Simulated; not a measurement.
# NaNbO3, HSE06: a self-consistent calculation at fixed positions

Program: an electronic-structure code (development build), plane waves with its own PAW datasets. The cell is strained, with displaced atoms. It was generated, and needn't be a real material.

## Input

Lengths are in Å, energies in eV and positions fractional. Keys for the starting density, mixing and convergence are left out.

```yaml
crystal:
  lattice:
    - [3.913014, -0.065194, 0.038535]
    - [-0.065194, 4.004468, -0.074989]
    - [0.038535, -0.074989, 3.825174]
  atoms:
    - { symbol: Na, position: [0.01241, 0.023862, 0.996723] }
    - { symbol: Nb, position: [0.497653, 0.495314, 0.49585] }
    - { symbol: O, position: [0.510768, 0.499171, 0.987515] }
    - { symbol: O, position: [0.974446, 0.498846, 0.479458] }
    - { symbol: O, position: [0.485316, 0.995341, 0.502079] }
kpoints:
  mp_grid: { grid: [2, 2, 2], shift: [0, 0, 0] }
magnetization:
  spin_polarized: false
scf:
  occupations: { method: fermi_dirac, width: 0.0108 }
hamiltonian:
  pseudopotentials: { kind: paw }
  xc: hse06
basis:
  ecutwfc: 420
```

## Result

The hybrid ran on the mesh above. Its free energy and density were then corrected to a 5×5×5 mesh, by adding the change that a PBE run showed between the two meshes.

- Free energy: -7747.4615 eV per cell, -1549.4923 eV per atom (its zero depends on the PAW datasets)
- Valence electrons: 40
- k-points at the start of the run: 8
- Spin: not polarised

Electrons near each atom are the smooth valence density's integral over a sphere (radii in Å: Na 1.40, Nb 1.40, O 0.95). The spheres may overlap, only waves up to 11 Å⁻¹ are summed, and the values aren't ionic charges.

| Atom | Electrons |
|---|---|
| Na 1 | 8.23 |
| Nb 2 | 12.25 |
| O 3 | 5.88 |
| O 4 | 5.85 |
| O 5 | 5.79 |

Long-wave Fourier components of the smooth valence density, as the integral over the cell of the density times exp(-iG·r), in electrons:

| h k l | d, Å | Re | Im |
|---|---|---|---|
| 0 1 0 | 4.001 | -6.35 | -1.26 |
| 1 0 0 | 3.911 | -6.23 | 0.03 |
| 0 0 1 | 3.823 | -6.02 | -0.25 |
| 1 -1 0 | 2.843 | 8.30 | -0.92 |
| 0 1 -1 | 2.817 | 8.09 | -1.47 |
| 1 0 1 | 2.760 | 8.22 | -1.10 |
| 1 1 0 | 2.752 | 7.99 | -2.72 |
| 0 1 1 | 2.713 | 7.89 | -0.35 |
| 1 0 -1 | 2.708 | 7.94 | 0.22 |
| 1 -1 1 | 2.327 | 12.0 | 1.75 |
| 1 1 -1 | 2.247 | 11.6 | -1.38 |
| 1 -1 -1 | 2.238 | 11.8 | 0.31 |
| 1 1 1 | 2.220 | 11.5 | -0.02 |
| 0 2 0 | 2.000 | 18.1 | -1.10 |

This state isn't known to be the ground state.
